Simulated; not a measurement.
# SrFe2P2, PBE: a self-consistent calculation at fixed positions

Program: an electronic-structure code (development build), plane waves with its own PAW datasets. The cell is a known structure type with other elements put in, at an estimated volume. It was generated, and needn't be a real material.

## Input

Lengths are in Å, energies in eV and positions fractional. Keys for the starting density, mixing and convergence are left out.

```yaml
crystal:
  lattice:
    - [0.0, 3.7928, 0.0]
    - [3.7928, 0.0, 0.0]
    - [1.8964, 1.8964, -5.97504]
  atoms:
    - { symbol: Sr, position: [0.0, 0.0, 0.0] }
    - { symbol: Fe, position: [0.25, 0.75, 0.5] }
    - { symbol: Fe, position: [0.75, 0.25, 0.5] }
    - { symbol: P, position: [0.36, 0.36, 0.28] }
    - { symbol: P, position: [0.64, 0.64, 0.72] }
kpoints:
  mp_grid: { grid: [5, 5, 3], shift: [0.5, 0.5, 0.5] }
magnetization:
  spin_polarized: false
scf:
  occupations: { method: fermi_dirac, width: 0.066 }
  lower_state_search: "off"
hamiltonian:
  pseudopotentials: { kind: paw }
  xc: pbe
basis:
  ecutwfc: 420
```

## Result

- Free energy: -14020.2769 eV per cell, -2804.0554 eV per atom (its zero depends on the PAW datasets)
- Energy extrapolated to zero smearing: -14020.2423 eV per cell
- Valence electrons: 52
- k-points at the start of the run: 24
- Spin: not polarised

Electrons near each atom are the smooth valence density's integral over a sphere (radii in Å: Sr 1.40, Fe 1.40, P 1.39). The spheres may overlap, only waves up to 11 Å⁻¹ are summed, and the values aren't ionic charges.

| Atom | Electrons |
|---|---|
| Sr 1 | 8.07 |
| Fe 2 | 16.08 |
| Fe 3 | 16.08 |
| P 4 | 4.85 |
| P 5 | 4.85 |

Long-wave Fourier components of the smooth valence density, as its integral over the cell times exp(-iG·r), in electrons:

| h k l | d, Å | Re | Im |
|---|---|---|---|
| 0 0 1 | 5.975 | -22.8 | 0.00 |
| 0 1 0 | 3.615 | 2.44 | 0.00 |
| 0 1 1 | 3.615 | 2.44 | 0.00 |
| 1 0 0 | 3.615 | 2.44 | 0.00 |
| 1 0 1 | 3.615 | 2.44 | 0.00 |
| 0 0 2 | 2.987 | 24.0 | 0.00 |
| 0 1 2 | 2.747 | 6.59 | 0.00 |
| 0 1 -1 | 2.747 | 6.59 | 0.00 |
| 1 0 2 | 2.747 | 6.59 | 0.00 |
| 1 0 -1 | 2.747 | 6.59 | 0.00 |
| 1 1 1 | 2.682 | -14.6 | 0.00 |
| 1 -1 0 | 2.682 | -14.6 | 0.00 |
| 1 1 0 | 2.447 | 23.1 | 0.00 |
| 1 1 2 | 2.447 | 23.1 | 0.00 |

This state isn't known to be the ground state.
